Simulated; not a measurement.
# OsRh, a composed functional: a self-consistent calculation at fixed positions

Program: an electronic-structure code (development build), plane waves with its own PAW datasets. The cell is a known structure type with other elements put in, at an estimated volume. It was generated, and needn't be a real material.

## Input

Lengths are in Å, energies in eV and positions fractional. Keys for the starting density, mixing and convergence are left out.

```yaml
crystal:
  lattice:
    - [3.03185407, 0.0, 0.0]
    - [0.0, 3.03185407, 0.0]
    - [0.0, 0.0, 3.03185407]
  atoms:
    - { symbol: Os, position: [0.5, 0.5, 0.5] }
    - { symbol: Rh, position: [0.0, 0.0, 0.0] }
kpoints:
  mp_grid: { grid: [6, 6, 6], shift: [0.5, 0.5, 0.5] }
magnetization:
  spin_polarized: false
scf:
  occupations: { method: fermi_dirac }
  lower_state_search: "off"
hamiltonian:
  pseudopotentials: { kind: paw }
  xc: { exchange: pbe, correlation: pbe }
basis:
  ecutwfc: 420
```

## Result

- Free energy: -17786.1053 eV per cell, -8893.0527 eV per atom (its zero depends on the PAW datasets)
- Energy extrapolated to zero smearing: -17786.0517 eV per cell
- Valence electrons: 33
- k-points at the start of the run: 10
- Spin: not polarised

Electrons near each atom are the smooth valence density's integral over a sphere (radii in Å: Os 1.40, Rh 1.40). The spheres may overlap, only waves up to 11 Å⁻¹ are summed, and the values aren't ionic charges.

| Atom | Electrons |
|---|---|
| Os 1 | 14.97 |
| Rh 2 | 16.67 |

Long-wave Fourier components of the smooth valence density, as its integral over the cell times exp(-iG·r), in electrons:

| h k l | d, Å | Re | Im |
|---|---|---|---|
| 0 0 1 | 3.032 | 1.65 | 0.00 |
| 0 1 0 | 3.032 | 1.65 | 0.00 |
| 1 0 0 | 3.032 | 1.65 | 0.00 |
| 0 1 1 | 2.144 | 13.1 | 0.00 |
| 0 1 -1 | 2.144 | 13.1 | 0.00 |
| 1 0 1 | 2.144 | 13.1 | 0.00 |
| 1 0 -1 | 2.144 | 13.1 | 0.00 |
| 1 1 0 | 2.144 | 13.1 | 0.00 |
| 1 -1 0 | 2.144 | 13.1 | 0.00 |
| 1 1 1 | 1.750 | 1.40 | 0.00 |
| 1 1 -1 | 1.750 | 1.40 | 0.00 |
| 1 -1 1 | 1.750 | 1.40 | 0.00 |
| 1 -1 -1 | 1.750 | 1.40 | 0.00 |
| 0 0 2 | 1.516 | 6.56 | 0.00 |

This state isn't known to be the ground state.
